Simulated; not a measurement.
# B2Sn5Rh6, PBE: a self-consistent calculation at fixed positions

Program: an electronic-structure code (development build), plane waves with its own PAW datasets. The cell is a slab in vacuum. It was generated, and needn't be a real material.

## Input

Lengths are in Å, energies in eV and positions fractional. Keys for the starting density, mixing and convergence are left out.

```yaml
crystal:
  lattice:
    - [5.595908, 0.0, 0.0]
    - [0.132049, -6.462407, 0.0]
    - [0.0, 0.0, 12.905822]
  atoms:
    - { symbol: B, position: [0.491254, 0.38202, 0.300315] }
    - { symbol: Sn, position: [0.000538, 0.963749, 0.303716] }
    - { symbol: Sn, position: [0.996729, 0.550196, 0.137306] }
    - { symbol: Sn, position: [0.994845, 0.049802, 0.044849] }
    - { symbol: B, position: [0.995065, 0.368231, 0.302185] }
    - { symbol: Sn, position: [0.513954, 0.343723, 0.015671] }
    - { symbol: Sn, position: [0.499591, 0.871876, 0.160552] }
    - { symbol: Rh, position: [0.245045, 0.254022, 0.409285] }
    - { symbol: Rh, position: [0.744119, 0.240681, 0.197864] }
    - { symbol: Rh, position: [0.253188, 0.631869, 0.29511] }
    - { symbol: Rh, position: [0.733236, 0.236827, 0.417797] }
    - { symbol: Rh, position: [0.248352, 0.228196, 0.191415] }
    - { symbol: Rh, position: [0.757054, 0.612803, 0.308382] }
kpoints:
  mp_grid: { grid: [3, 3, 1], shift: [0.0, 0.0, 0.0] }
magnetization:
  spin_polarized: false
scf:
  occupations: { method: fermi_dirac }
  lower_state_search: "off"
hamiltonian:
  pseudopotentials: { kind: paw }
  xc: pbe
basis:
  ecutwfc: 420
```

## Result

- Free energy: -68848.1402 eV per cell, -5296.0108 eV per atom (its zero depends on the PAW datasets)
- Energy extrapolated to zero smearing: -68848.0251 eV per cell
- Valence electrons: 178
- k-points at the start of the run: 5
- Spin: not polarised

Electrons near each atom are the smooth valence density's integral over a sphere (radii in Å: B 1.15, Sn 1.40, Rh 1.40). The spheres may overlap, only waves up to 11 Å⁻¹ are summed, and the values aren't ionic charges.

| Atom | Electrons |
|---|---|
| B 1 | 3.16 |
| Sn 2 | 12.49 |
| Sn 3 | 12.48 |
| Sn 4 | 12.20 |
| B 5 | 3.27 |
| Sn 6 | 12.10 |
| Sn 7 | 12.21 |
| Rh 8 | 16.30 |
| Rh 9 | 16.71 |
| Rh 10 | 16.55 |
| Rh 11 | 16.18 |
| Rh 12 | 16.66 |
| Rh 13 | 16.53 |

Long-wave Fourier components of the smooth valence density, as its integral over the cell times exp(-iG·r), in electrons:

| h k l | d, Å | Re | Im |
|---|---|---|---|
| 0 0 1 | 12.906 | 8.45 | -124 |
| 0 1 0 | 6.462 | -8.18 | -41.5 |
| 0 0 2 | 6.453 | -32.0 | 4.77 |
| 0 1 1 | 5.779 | -10.6 | 11.2 |
| 0 1 -1 | 5.779 | 22.2 | -6.04 |
| 1 0 0 | 5.595 | 10.6 | 1.42 |
| 1 0 1 | 5.133 | -2.76 | -11.6 |
| 1 0 -1 | 5.133 | -1.46 | 10.6 |
| 0 1 2 | 4.566 | 11.8 | -30.8 |
| 0 1 -2 | 4.566 | 6.93 | -12.4 |
| 0 0 3 | 4.302 | 10.4 | -8.04 |
| 1 1 0 | 4.273 | 10.3 | 3.76 |
| 1 0 2 | 4.227 | -8.19 | 4.87 |
| 1 0 -2 | 4.227 | -5.58 | 1.39 |

This state isn't known to be the ground state.
